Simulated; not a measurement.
# NbNaO3, PBE with spin-orbit coupling: a self-consistent calculation at fixed positions

Program: an electronic-structure code (development build), plane waves with its own PAW datasets. The cell is strained, with displaced atoms. It was generated, and needn't be a real material.

## Input

Lengths are in Å, energies in eV and positions fractional. Keys for the starting density, mixing and convergence are left out.

```yaml
crystal:
  lattice:
    - [4.087881, -0.015492, -0.120434]
    - [-0.015492, 4.070672, -0.020907]
    - [-0.120434, -0.020907, 4.005743]
  atoms:
    - { symbol: Nb, position: [0.489783, 0.508026, 0.529421], spin: 1, spin_axis: [-0.03005, -0.00522, 0.99953] }
    - { symbol: Na, position: [0.015635, 0.986038, 0.996254] }
    - { symbol: O, position: [0.485811, 0.498908, 0.017308] }
    - { symbol: O, position: [0.005597, 0.480142, 0.499052] }
    - { symbol: O, position: [0.518474, 0.007128, 0.479993] }
kpoints:
  mp_grid: { grid: [5, 5, 5], shift: [0.0, 0.0, 0.0] }
magnetization:
  noncollinear: true
  spin_orbit: true
scf:
  occupations: { method: cold, width: 0.0438 }
hamiltonian:
  pseudopotentials: { kind: paw_fr }
  xc: pbe
basis:
  ecutwfc: 420
```

## Result

- Free energy: -7746.7349 eV per cell, -1549.3470 eV per atom (its zero depends on the PAW datasets)
- Energy extrapolated to zero smearing: -7746.7349 eV per cell
- Valence electrons: 40
- k-points at the start of the run: 125
- Spin: spinor wavefunctions, with every site's spin moment under 0.01 μB

Electrons near each atom are the smooth valence density's integral over a sphere (radii in Å: Nb 1.40, Na 1.40, O 0.95). The spheres may overlap, only waves up to 11 Å⁻¹ are summed, and the values aren't ionic charges.

| Atom | Electrons |
|---|---|
| Nb 1 | 11.71 |
| Na 2 | 8.17 |
| O 3 | 5.72 |
| O 4 | 5.69 |
| O 5 | 5.68 |

Long-wave Fourier components of the smooth valence density, as the integral over the cell of the density times exp(-iG·r), in electrons:

| h k l | d, Å | Re | Im |
|---|---|---|---|
| 1 0 0 | 4.082 | -6.38 | -1.34 |
| 0 1 0 | 4.070 | -6.38 | 0.16 |
| 0 0 1 | 4.000 | -6.17 | 0.48 |
| 1 0 -1 | 2.946 | 8.25 | -0.93 |
| 1 -1 0 | 2.894 | 8.35 | 0.92 |
| 1 1 0 | 2.871 | 8.45 | 0.77 |
| 0 1 -1 | 2.869 | 8.37 | 2.03 |
| 0 1 1 | 2.838 | 8.11 | -0.09 |
| 1 0 1 | 2.776 | 8.13 | -0.96 |
| 1 1 -1 | 2.389 | 12.1 | -1.20 |
| 1 -1 -1 | 2.384 | 12.1 | -3.37 |
| 1 -1 1 | 2.307 | 11.8 | -1.07 |
| 1 1 1 | 2.280 | 11.9 | 1.03 |
| 2 0 0 | 2.041 | 18.4 | -0.96 |

This state isn't known to be the ground state.
